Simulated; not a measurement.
# As2Al2N9Cs2, a composed functional: a self-consistent calculation at fixed positions

Program: an electronic-structure code (development build), plane waves with its own PAW datasets. The cell is a known structure type with other elements put in, at an estimated volume, with no exact symmetry. It was generated, and needn't be a real material.

## Input

Lengths are in Å, energies in eV and positions fractional. Keys for the starting density, mixing and convergence are left out.

```yaml
crystal:
  lattice:
    - [7.1237206, 0.00497336, 0.06919726]
    - [-0.72598747, 8.06225227, -0.01561104]
    - [-1.50992632, -1.62367939, 4.52056807]
  atoms:
    - { symbol: As, position: [0.849149, 0.271502, 0.118476] }
    - { symbol: As, position: [0.153201, 0.710289, 0.874216] }
    - { symbol: Al, position: [0.717104, 0.461119, 0.674815] }
    - { symbol: Al, position: [0.286792, 0.534439, 0.348085] }
    - { symbol: "N", position: [0.789338, 0.282925, 0.44511] }
    - { symbol: "N", position: [0.202535, 0.728219, 0.579163] }
    - { symbol: "N", position: [0.771245, 0.103239, 0.876837] }
    - { symbol: "N", position: [0.229644, 0.889003, 0.121263] }
    - { symbol: "N", position: [0.759493, 0.431056, 0.042497] }
    - { symbol: "N", position: [0.234732, 0.559587, 0.947044] }
    - { symbol: "N", position: [0.915141, 0.673775, 0.787075] }
    - { symbol: "N", position: [0.094495, 0.32235, 0.193939] }
    - { symbol: "N", position: [0.49893, 0.497658, 0.510701] }
    - { symbol: Cs, position: [0.681517, 0.86511, 0.270395] }
    - { symbol: Cs, position: [0.29609, 0.147398, 0.703226] }
kpoints:
  mp_grid: { grid: [3, 3, 4], shift: [0.5, 0.0, 0.5] }
magnetization:
  spin_polarized: false
scf:
  occupations: { method: fermi_dirac }
  lower_state_search: "off"
hamiltonian:
  pseudopotentials: { kind: paw }
  xc: { exchange: rpw86, correlation: none }
basis:
  ecutwfc: 420
```

## Result

- Free energy: -25464.9052 eV per cell, -1697.6603 eV per atom (its zero depends on the PAW datasets)
- Energy extrapolated to zero smearing: -25464.6192 eV per cell
- Valence electrons: 99
- k-points at the start of the run: 18
- Spin: not polarised

Electrons near each atom are the smooth valence density's integral over a sphere (radii in Å: As 1.40, Al 1.40, N 1.02, Cs 1.40). The spheres may overlap, only waves up to 11 Å⁻¹ are summed, and the values aren't ionic charges.

| Atom | Electrons |
|---|---|
| As 1 | 17.73 |
| As 2 | 18.41 |
| Al 3 | 4.13 |
| Al 4 | 3.85 |
| N 5 | 4.88 |
| N 6 | 4.98 |
| N 7 | 5.33 |
| N 8 | 5.08 |
| N 9 | 5.13 |
| N 10 | 5.35 |
| N 11 | 5.05 |
| N 12 | 4.98 |
| N 13 | 5.05 |
| Cs 14 | 6.67 |
| Cs 15 | 6.67 |

Long-wave Fourier components of the smooth valence density, as its integral over the cell times exp(-iG·r), in electrons:

| h k l | d, Å | Re | Im |
|---|---|---|---|
| 0 1 0 | 7.589 | -12.3 | -0.88 |
| 1 0 0 | 6.688 | 17.3 | -0.64 |
| 1 -1 0 | 5.576 | -29.5 | 1.76 |
| 0 1 -1 | 4.643 | 14.4 | 1.96 |
| 1 1 0 | 4.599 | 21.4 | 0.98 |
| 0 0 1 | 4.533 | 18.4 | 1.73 |
| 1 0 -1 | 4.518 | 0.27 | -0.49 |
| 1 1 -1 | 4.293 | 25.7 | -0.19 |
| 0 2 0 | 3.794 | -21.3 | -1.23 |
| 1 -2 0 | 3.611 | -8.75 | 2.46 |
| 1 -1 -1 | 3.571 | -33.2 | 3.05 |
| 0 2 -1 | 3.562 | -33.5 | -0.91 |
| 1 -1 1 | 3.467 | -3.07 | 1.70 |
| 0 1 1 | 3.417 | -17.0 | -2.02 |

This state isn't known to be the ground state.
